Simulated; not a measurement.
# Co3S2Sn2, PBE: a self-consistent calculation at fixed positions

Program: an electronic-structure code (development build), plane waves with its own PAW datasets. The cell is strained, with displaced atoms. It was generated, and needn't be a real material.

## Input

Lengths are in Å, energies in eV and positions fractional. Keys for the starting density, mixing and convergence are left out.

```yaml
crystal:
  lattice:
    - [2.67302, 4.555715, -0.12133]
    - [-2.804986, 4.631906, -0.002816]
    - [-0.052811, -3.12108, 4.427255]
  atoms:
    - { symbol: Co, position: [0.0023, 0.035512, 0.49079] }
    - { symbol: Co, position: [0.535605, 0.968102, 0.516481] }
    - { symbol: Co, position: [0.95687, 0.482051, 0.452309] }
    - { symbol: S, position: [0.290335, 0.271345, 0.83767] }
    - { symbol: S, position: [0.694542, 0.749584, 0.158873] }
    - { symbol: Sn, position: [0.519558, 0.525282, 0.542194] }
    - { symbol: Sn, position: [0.007107, 0.984899, 0.000264] }
kpoints:
  mp_grid: { grid: [4, 4, 4], shift: [0.5, 0.0, 0.5] }
magnetization:
  spin_polarized: false
scf:
  occupations: { method: fermi_dirac }
  lower_state_search: "off"
hamiltonian:
  pseudopotentials: { kind: paw }
  xc: pbe
basis:
  ecutwfc: 420
```

## Result

- Free energy: -29232.3534 eV per cell, -4176.0505 eV per atom (its zero depends on the PAW datasets)
- Energy extrapolated to zero smearing: -29232.2630 eV per cell
- Valence electrons: 91
- k-points at the start of the run: 32
- Spin: not polarised

Electrons near each atom are the smooth valence density's integral over a sphere (radii in Å: Co 1.39, S 1.32, Sn 1.40). The spheres may overlap, only waves up to 11 Å⁻¹ are summed, and the values aren't ionic charges.

| Atom | Electrons |
|---|---|
| Co 1 | 17.38 |
| Co 2 | 17.31 |
| Co 3 | 17.13 |
| S 4 | 5.66 |
| S 5 | 5.70 |
| Sn 6 | 12.30 |
| Sn 7 | 12.29 |

Long-wave Fourier components of the smooth valence density, as its integral over the cell times exp(-iG·r), in electrons:

| h k l | d, Å | Re | Im |
|---|---|---|---|
| 0 1 0 | 4.512 | 13.7 | 0.70 |
| 0 0 1 | 4.381 | -38.5 | -0.90 |
| 1 1 -1 | 4.372 | 13.6 | 7.48 |
| 1 0 0 | 4.308 | 12.1 | 7.66 |
| 1 0 -1 | 3.887 | -1.67 | 0.45 |
| 0 1 -1 | 3.813 | -0.01 | -0.53 |
| 1 1 0 | 3.716 | -1.00 | -10.2 |
| 1 -1 0 | 2.736 | 7.96 | 5.30 |
| 0 1 1 | 2.736 | 4.91 | 3.05 |
| 1 1 -2 | 2.708 | 5.44 | -1.73 |
| 1 2 -1 | 2.705 | 8.13 | 6.35 |
| 2 1 -1 | 2.639 | 6.47 | 8.56 |
| 1 0 1 | 2.619 | 5.88 | -13.5 |
| 1 -1 -1 | 2.368 | 11.7 | -9.35 |

This state isn't known to be the ground state.
